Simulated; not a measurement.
# Cs2YCl6Na, r2SCAN: a self-consistent calculation at fixed positions

Program: an electronic-structure code (development build), plane waves with its own PAW datasets. The cell is a slab in vacuum. It was generated, and needn't be a real material.

## Input

Lengths are in Å, energies in eV and positions fractional. Keys for the starting density, mixing and convergence are left out.

```yaml
crystal:
  lattice:
    - [7.519513, 0.0, 0.0]
    - [3.912611, 6.470797, 0.0]
    - [0.0, 0.0, 18.032256]
  atoms:
    - { symbol: Cs, position: [0.371042, 0.343335, 0.131897] }
    - { symbol: Cs, position: [0.052827, 0.012918, 0.293543] }
    - { symbol: "Y", position: [0.035693, 0.070834, 0.046753] }
    - { symbol: Cl, position: [0.350159, 0.87679, 0.11804] }
    - { symbol: Cl, position: [0.533316, 0.543336, 0.316317] }
    - { symbol: Cl, position: [0.106877, 0.541867, 0.292767] }
    - { symbol: Cl, position: [0.884473, 0.912808, 0.129355] }
    - { symbol: Cl, position: [0.885543, 0.41436, 0.1223] }
    - { symbol: Cl, position: [0.499627, 0.075645, 0.30751] }
    - { symbol: Na, position: [0.718291, 0.727537, 0.222444] }
kpoints:
  mp_grid: { grid: [3, 3, 1], shift: [0.5, 0.5, 0.0] }
magnetization:
  spin_polarized: false
scf:
  occupations: { method: fermi_dirac }
  lower_state_search: "off"
hamiltonian:
  pseudopotentials: { kind: paw }
  xc: r2scan
basis:
  ecutwfc: 500
```

## Result

- Free energy: -23237.6327 eV per cell, -2323.7633 eV per atom (its zero depends on the PAW datasets)
- Energy extrapolated to zero smearing: -23237.5021 eV per cell
- Valence electrons: 80
- k-points at the start of the run: 5
- Spin: not polarised

Electrons near each atom are the smooth valence density's integral over a sphere (radii in Å: Cs 1.40, Y 1.40, Cl 1.28, Na 1.40). The spheres may overlap, only waves up to 11 Å⁻¹ are summed, and the values aren't ionic charges.

| Atom | Electrons |
|---|---|
| Cs 1 | 6.67 |
| Cs 2 | 6.68 |
| Y 3 | 8.84 |
| Cl 4 | 6.26 |
| Cl 5 | 6.10 |
| Cl 6 | 6.14 |
| Cl 7 | 6.24 |
| Cl 8 | 6.22 |
| Cl 9 | 6.13 |
| Na 10 | 8.23 |

Long-wave Fourier components of the smooth valence density, as its integral over the cell times exp(-iG·r), in electrons:

| h k l | d, Å | Re | Im |
|---|---|---|---|
| 0 0 1 | 18.032 | 22.4 | -60.6 |
| 0 0 2 | 9.016 | -22.1 | -18.7 |
| 1 1 0 | 6.568 | 0.89 | -5.33 |
| 0 1 0 | 6.471 | 7.54 | 2.95 |
| 1 0 0 | 6.435 | 6.70 | -0.45 |
| 1 1 1 | 6.171 | 2.70 | -2.35 |
| 1 1 -1 | 6.171 | 4.79 | -10.1 |
| 0 1 1 | 6.090 | 13.6 | -4.46 |
| 0 1 -1 | 6.090 | 2.43 | -0.95 |
| 1 0 1 | 6.060 | 11.6 | -1.48 |
| 1 0 -1 | 6.060 | 8.57 | 0.33 |
| 0 0 3 | 6.011 | 4.25 | -3.27 |
| 1 1 2 | 5.309 | 6.49 | -4.26 |
| 1 1 -2 | 5.309 | 15.0 | -6.30 |

This state isn't known to be the ground state.
